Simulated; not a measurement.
# NC5H5, PBEsol: a self-consistent calculation at fixed positions

Program: an electronic-structure code (development build), plane waves with its own PAW datasets. The system is an isolated atom, molecule or cluster in a periodic box.

## Input

Lengths are in Å, energies in eV and positions fractional. Keys for the starting density, mixing and convergence are left out.

```yaml
crystal:
  lattice:
    - [9.30978, 0.0, 0.0]
    - [0.0, 12.558798, 0.0]
    - [0.0, 0.0, 11.853974]
  atoms:
    - { symbol: "N", position: [0.464643677, 0.445966298, 0.399540972] }
    - { symbol: C, position: [0.449046871, 0.555202369, 0.400193369] }
    - { symbol: C, position: [0.491545148, 0.609300571, 0.510981625] }
    - { symbol: C, position: [0.539843751, 0.551519393, 0.597602467] }
    - { symbol: C, position: [0.543776373, 0.433458333, 0.585796305] }
    - { symbol: C, position: [0.5106667, 0.387735697, 0.493939951] }
    - { symbol: H, position: [0.415482583, 0.596498401, 0.326308427] }
    - { symbol: H, position: [0.497680436, 0.692004623, 0.514967667] }
    - { symbol: H, position: [0.564923419, 0.584934986, 0.673691573] }
    - { symbol: H, position: [0.584517417, 0.386850918, 0.65169619] }
    - { symbol: H, position: [0.51690936, 0.307995377, 0.477199725] }
kpoints:
  mp_grid: { grid: [1, 1, 1], shift: [0.0, 0.0, 0.0] }
magnetization:
  spin_polarized: false
scf:
  occupations: { method: fixed }
  lower_state_search: "off"
hamiltonian:
  pseudopotentials: { kind: paw }
  xc: pbesol
basis:
  ecutwfc: 420
```

## Result

- Free energy: -1688.3295 eV per cell, -153.4845 eV per atom (its zero depends on the PAW datasets)
- Valence electrons: 30
- k-points at the start of the run: 1
- Spin: not polarised

Electrons near each atom are the smooth valence density's integral over a sphere (radii in Å: N 1.02, C 1.06, H 0.66). The spheres may overlap, only waves up to 11 Å⁻¹ are summed, and the values aren't ionic charges.

| Atom | Electrons |
|---|---|
| N 1 | 5.28 |
| C 2 | 4.51 |
| C 3 | 4.64 |
| C 4 | 4.70 |
| C 5 | 4.84 |
| C 6 | 5.00 |
| H 7 | 0.89 |
| H 8 | 0.93 |
| H 9 | 0.95 |
| H 10 | 0.92 |
| H 11 | 0.96 |

Long-wave Fourier components of the smooth valence density, as its integral over the cell times exp(-iG·r), in electrons:

| h k l | d, Å | Re | Im |
|---|---|---|---|
| 0 1 0 | 12.559 | -24.6 | -0.41 |
| 0 0 1 | 11.854 | -24.6 | -0.21 |
| 1 0 0 | 9.310 | -27.4 | 0.17 |
| 0 1 1 | 8.620 | 19.8 | 0.85 |
| 0 1 -1 | 8.620 | 20.0 | 0.21 |
| 1 1 0 | 7.479 | 23.3 | 0.39 |
| 1 -1 0 | 7.479 | 21.5 | -0.44 |
| 1 0 1 | 7.322 | 19.3 | 0.06 |
| 1 0 -1 | 7.322 | 25.9 | -0.38 |
| 1 1 1 | 6.325 | -15.8 | -0.87 |
| 1 1 -1 | 6.325 | -22.0 | -0.07 |
| 1 -1 1 | 6.325 | -14.8 | 0.33 |
| 1 -1 -1 | 6.325 | -20.2 | 0.79 |
| 0 2 0 | 6.279 | 12.3 | 0.57 |

This state isn't known to be the ground state.
